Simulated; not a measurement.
# Ge2Zr2S2, r2SCAN0: a self-consistent calculation at fixed positions

Program: an electronic-structure code (development build), plane waves with its own PAW datasets. The cell is a known structure type with other elements put in, at an estimated volume. It was generated, and needn't be a real material.

## Input

Lengths are in Å, energies in eV and positions fractional. Keys for the starting density, mixing and convergence are left out.

```yaml
crystal:
  lattice:
    - [3.58008, 0.0, 0.0]
    - [0.0, 3.58008, 0.0]
    - [0.0, 0.0, 7.874192]
  atoms:
    - { symbol: Ge, position: [0.0, 0.0, 0.0] }
    - { symbol: Ge, position: [0.5, 0.5, 0.0] }
    - { symbol: Zr, position: [0.0, 0.5, 0.275] }
    - { symbol: Zr, position: [0.5, 0.0, 0.725] }
    - { symbol: S, position: [0.0, 0.5, 0.617] }
    - { symbol: S, position: [0.5, 0.0, 0.383] }
kpoints:
  mp_grid: { grid: [3, 3, 2], shift: [0, 0, 0] }
magnetization:
  spin_polarized: false
scf:
  occupations: { method: fermi_dirac }
hamiltonian:
  pseudopotentials: { kind: paw }
  xc: r2scan0
basis:
  ecutwfc: 500
```

## Result

The hybrid ran on the mesh above. Its free energy and density were then corrected to a 5×5×3 mesh, by adding the change that an r2SCAN run showed between the two meshes.

- Free energy: -18811.7201 eV per cell, -3135.2867 eV per atom (its zero depends on the PAW datasets)
- Valence electrons: 64
- k-points at the start of the run: 6
- Spin: not polarised

Electrons near each atom are the smooth valence density's integral over a sphere (radii in Å: Ge 1.40, Zr 1.40, S 1.32). The spheres may overlap, only waves up to 11 Å⁻¹ are summed, and the values aren't ionic charges.

| Atom | Electrons |
|---|---|
| Ge 1 | 13.40 |
| Ge 2 | 13.40 |
| Zr 3 | 9.98 |
| Zr 4 | 9.98 |
| S 5 | 5.54 |
| S 6 | 5.54 |

Long-wave Fourier components of the smooth valence density, as its integral over the cell times exp(-iG·r), in electrons:

| h k l | d, Å | Re | Im |
|---|---|---|---|
| 0 0 1 | 7.874 | 15.0 | 0.00 |
| 0 0 2 | 3.937 | 8.35 | 0.00 |
| 0 1 1 | 3.259 | 0.00 | 8.63 |
| 0 1 -1 | 3.259 | 0.00 | -8.63 |
| 1 0 1 | 3.259 | 0.00 | -8.63 |
| 1 0 -1 | 3.259 | 0.00 | 8.63 |
| 0 1 2 | 2.649 | 0.00 | 1.14 |
| 0 1 -2 | 2.649 | 0.00 | -1.14 |
| 1 0 2 | 2.649 | 0.00 | -1.14 |
| 1 0 -2 | 2.649 | 0.00 | 1.14 |
| 0 0 3 | 2.625 | 24.4 | 0.00 |
| 1 1 0 | 2.531 | 4.38 | 0.00 |
| 1 -1 0 | 2.531 | 4.38 | 0.00 |
| 1 1 1 | 2.410 | 20.7 | 0.00 |

This state isn't known to be the ground state.
